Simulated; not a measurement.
# Ho4P4, a composed functional: a self-consistent calculation at fixed positions

Program: an electronic-structure code (development build), plane waves with its own PAW datasets. The cell is disordered. It was generated, and needn't be a real material.

## Input

Lengths are in Å, energies in eV and positions fractional. Keys for the starting density, mixing and convergence are left out.

```yaml
crystal:
  lattice:
    - [6.600794, 0.243773, 0.672503]
    - [0.671566, 5.091287, 0.283647]
    - [0.083779, 1.66248, 5.641875]
  atoms:
    - { symbol: Ho, position: [0.861866, 0.081846, 0.404116] }
    - { symbol: Ho, position: [0.233773, 0.697925, 0.638216] }
    - { symbol: Ho, position: [0.237202, 0.071096, 0.996235] }
    - { symbol: Ho, position: [0.562852, 0.510911, 0.037518] }
    - { symbol: P, position: [0.240596, 0.315136, 0.391077] }
    - { symbol: P, position: [0.621543, 0.440521, 0.59218] }
    - { symbol: P, position: [0.553206, 0.863592, 0.302941] }
    - { symbol: P, position: [0.990299, 0.648207, 0.18482] }
kpoints:
  mp_grid: { grid: [3, 4, 3], shift: [0.5, 0.5, 0.5] }
magnetization:
  spin_polarized: false
scf:
  occupations: { method: gaussian, width: 0.0103 }
  lower_state_search: "off"
hamiltonian:
  pseudopotentials: { kind: paw }
  xc:
    exchange: { pbe: { weight: 1.0, kappa: 0.53, mu: 0.1213 } }
    correlation: { pbe: { weight: 1.0, beta: 0.0742 } }
basis:
  ecutwfc: 420
```

## Result

- Free energy: -47673.2854 eV per cell, -5959.1607 eV per atom (its zero depends on the PAW datasets)
- Energy extrapolated to zero smearing: -47673.2800 eV per cell
- Valence electrons: 104
- k-points at the start of the run: 18
- Spin: not polarised

Electrons near each atom are the smooth valence density's integral over a sphere (radii in Å: Ho 1.40, P 1.39). The spheres may overlap, only waves up to 11 Å⁻¹ are summed, and the values aren't ionic charges.

| Atom | Electrons |
|---|---|
| Ho 1 | 19.12 |
| Ho 2 | 19.15 |
| Ho 3 | 19.05 |
| Ho 4 | 19.07 |
| P 5 | 4.52 |
| P 6 | 4.56 |
| P 7 | 4.65 |
| P 8 | 4.43 |

Long-wave Fourier components of the smooth valence density, as its integral over the cell times exp(-iG·r), in electrons:

| h k l | d, Å | Re | Im |
|---|---|---|---|
| 1 0 0 | 6.525 | -4.34 | -15.5 |
| 0 0 1 | 5.530 | 3.22 | -7.62 |
| 0 1 0 | 4.799 | 3.49 | 2.50 |
| 0 1 1 | 4.388 | -20.4 | -15.2 |
| 1 0 1 | 4.371 | 0.07 | -12.4 |
| 1 1 0 | 4.154 | 34.4 | -9.40 |
| 1 0 -1 | 4.082 | -38.3 | -6.98 |
| 1 1 1 | 3.995 | -15.0 | -22.9 |
| 1 -1 0 | 3.631 | 11.0 | -0.61 |
| 1 -1 -1 | 3.367 | 18.4 | -17.3 |
| 2 0 0 | 3.263 | -18.7 | -4.55 |
| 0 1 -1 | 3.158 | 4.67 | 1.93 |
| 1 1 -1 | 2.903 | -9.72 | -28.0 |
| 2 0 1 | 2.899 | 14.9 | -31.2 |

This state isn't known to be the ground state.
